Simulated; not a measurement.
# CdN3O6Rb, r2SCAN: a self-consistent calculation at fixed positions

Program: an electronic-structure code (development build), plane waves with its own PAW datasets. The cell is disordered. It was generated, and needn't be a real material.

## Input

Lengths are in Å, energies in eV and positions fractional. Keys for the starting density, mixing and convergence are left out.

```yaml
crystal:
  lattice:
    - [5.088433, -0.779926, -0.581582]
    - [0.546377, 5.436452, -0.521291]
    - [0.424207, 0.126827, 5.555572]
  atoms:
    - { symbol: Cd, position: [0.822216, 0.115826, 0.330399] }
    - { symbol: "N", position: [0.165811, 0.634811, 0.410097] }
    - { symbol: "N", position: [0.297578, 0.13487, 0.41906] }
    - { symbol: "N", position: [0.074592, 0.678192, 0.749288] }
    - { symbol: O, position: [0.217044, 0.800447, 0.067122] }
    - { symbol: O, position: [0.796267, 0.584476, 0.336805] }
    - { symbol: O, position: [0.505684, 0.783787, 0.387934] }
    - { symbol: O, position: [0.082328, 0.436932, 0.113033] }
    - { symbol: O, position: [0.393199, 0.909956, 0.696529] }
    - { symbol: O, position: [0.106957, 0.097338, 0.928851] }
    - { symbol: Rb, position: [0.569955, 0.425566, 0.843068] }
kpoints:
  mp_grid: { grid: [4, 4, 3], shift: [0.5, 0.0, 0.0] }
magnetization:
  spin_polarized: false
scf:
  occupations: { method: fermi_dirac }
  lower_state_search: "off"
hamiltonian:
  pseudopotentials: { kind: paw }
  xc: r2scan
basis:
  ecutwfc: 500
```

## Result

- Free energy: -16076.4096 eV per cell, -1461.4918 eV per atom (its zero depends on the PAW datasets)
- Energy extrapolated to zero smearing: -16076.2961 eV per cell
- Valence electrons: 80
- k-points at the start of the run: 24
- Spin: not polarised

Electrons near each atom are the smooth valence density's integral over a sphere (radii in Å: Cd 1.40, N 1.02, O 0.95, Rb 1.40). The spheres may overlap, only waves up to 11 Å⁻¹ are summed, and the values aren't ionic charges.

| Atom | Electrons |
|---|---|
| Cd 1 | 18.33 |
| N 2 | 4.17 |
| N 3 | 4.18 |
| N 4 | 4.15 |
| O 5 | 5.21 |
| O 6 | 5.32 |
| O 7 | 5.27 |
| O 8 | 5.27 |
| O 9 | 5.22 |
| O 10 | 5.24 |
| Rb 11 | 7.48 |

Long-wave Fourier components of the smooth valence density, as its integral over the cell times exp(-iG·r), in electrons:

| h k l | d, Å | Re | Im |
|---|---|---|---|
| 0 0 1 | 5.556 | -6.82 | -16.0 |
| 0 1 0 | 5.472 | 7.08 | 0.14 |
| 1 0 0 | 5.171 | 8.16 | -0.85 |
| 0 1 -1 | 4.035 | -1.22 | 3.01 |
| 1 0 -1 | 3.870 | -7.86 | 0.23 |
| 1 -1 0 | 3.843 | -12.0 | 6.23 |
| 0 1 1 | 3.776 | -12.1 | -6.32 |
| 1 0 1 | 3.706 | 18.2 | -19.9 |
| 1 1 0 | 3.680 | 11.8 | -5.63 |
| 1 -1 1 | 3.182 | 21.0 | -2.27 |
| 1 1 -1 | 3.180 | 0.20 | 1.18 |
| 1 -1 -1 | 3.139 | -12.0 | -11.3 |
| 1 1 1 | 2.967 | 5.09 | -4.49 |
| 0 0 2 | 2.778 | -6.96 | 20.6 |

This state isn't known to be the ground state.
